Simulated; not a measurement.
# Mo2InO8Rb, a composed functional: a self-consistent calculation at fixed positions

Program: an electronic-structure code (development build), plane waves with its own PAW datasets. The cell is a slab in vacuum. It was generated, and needn't be a real material.

## Input

Lengths are in Å, energies in eV and positions fractional. Keys for the starting density, mixing and convergence are left out.

```yaml
crystal:
  lattice:
    - [5.859121, 0.0, 0.0]
    - [0.198728, -7.743013, 0.0]
    - [0.0, 0.0, 20.46783082]
  atoms:
    - { symbol: Mo, position: [0.250198, 0.242295, 0.41693482] }
    - { symbol: Mo, position: [0.257919, 0.764973, 0.58366087] }
    - { symbol: In, position: [0.750817, 0.001459, 0.4999548] }
    - { symbol: O, position: [0.240488, 0.490175, 0.41528583] }
    - { symbol: O, position: [0.255972, 0.501526, 0.58471418] }
    - { symbol: Rb, position: [0.751048, 0.500195, 0.50053787] }
    - { symbol: O, position: [0.749427, 0.169547, 0.57646222] }
    - { symbol: O, position: [0.514355, 0.174348, 0.46378002] }
    - { symbol: O, position: [0.982523, 0.172695, 0.46381156] }
    - { symbol: O, position: [0.98274, 0.820497, 0.54264564] }
    - { symbol: O, position: [0.752085, 0.82485, 0.42288674] }
    - { symbol: O, position: [0.524864, 0.826313, 0.53848357] }
kpoints:
  mp_grid: { grid: [3, 3, 1], shift: [0.5, 0.5, 0.0] }
magnetization:
  spin_polarized: false
scf:
  occupations: { method: fermi_dirac }
  lower_state_search: "off"
hamiltonian:
  pseudopotentials: { kind: paw }
  xc: { exchange: r2scan, correlation: pbesol }
efield:
  axis: 3
  dipole_correction: true
  amplitude: -0.295
basis:
  ecutwfc: 500
```

## Result

- Free energy: -23400.6174 eV per cell, -1950.0515 eV per atom (its zero depends on the PAW datasets)
- Energy extrapolated to zero smearing: -23400.4165 eV per cell
- Valence electrons: 98
- k-points at the start of the run: 5
- Spin: not polarised

Electrons near each atom are the smooth valence density's integral over a sphere (radii in Å: Mo 1.40, In 1.40, O 0.95, Rb 1.40). The spheres may overlap, only waves up to 11 Å⁻¹ are summed, and the values aren't ionic charges.

| Atom | Electrons |
|---|---|
| Mo 1 | 12.77 |
| Mo 2 | 12.75 |
| In 3 | 11.95 |
| O 4 | 5.49 |
| O 5 | 5.42 |
| Rb 6 | 7.47 |
| O 7 | 5.44 |
| O 8 | 5.68 |
| O 9 | 5.65 |
| O 10 | 5.68 |
| O 11 | 5.41 |
| O 12 | 5.67 |

Long-wave Fourier components of the smooth valence density, as its integral over the cell times exp(-iG·r), in electrons:

| h k l | d, Å | Re | Im |
|---|---|---|---|
| 0 0 1 | 20.468 | -89.5 | 0.48 |
| 0 0 2 | 10.234 | 66.9 | -0.79 |
| 0 1 0 | 7.743 | 9.84 | -0.21 |
| 0 1 1 | 7.242 | -22.2 | 0.69 |
| 0 1 -1 | 7.242 | 1.68 | -0.10 |
| 0 0 3 | 6.823 | -37.2 | 0.84 |
| 0 1 2 | 6.175 | 32.0 | -1.17 |
| 0 1 -2 | 6.175 | -9.60 | 0.15 |
| 1 0 0 | 5.857 | -0.25 | -1.90 |
| 1 0 1 | 5.631 | 0.20 | -1.64 |
| 1 0 -1 | 5.631 | 0.28 | -0.76 |
| 0 1 3 | 5.119 | -37.0 | 1.49 |
| 0 1 -3 | 5.119 | 12.8 | 0.06 |
| 0 0 4 | 5.117 | 8.93 | -0.69 |

This state isn't known to be the ground state.
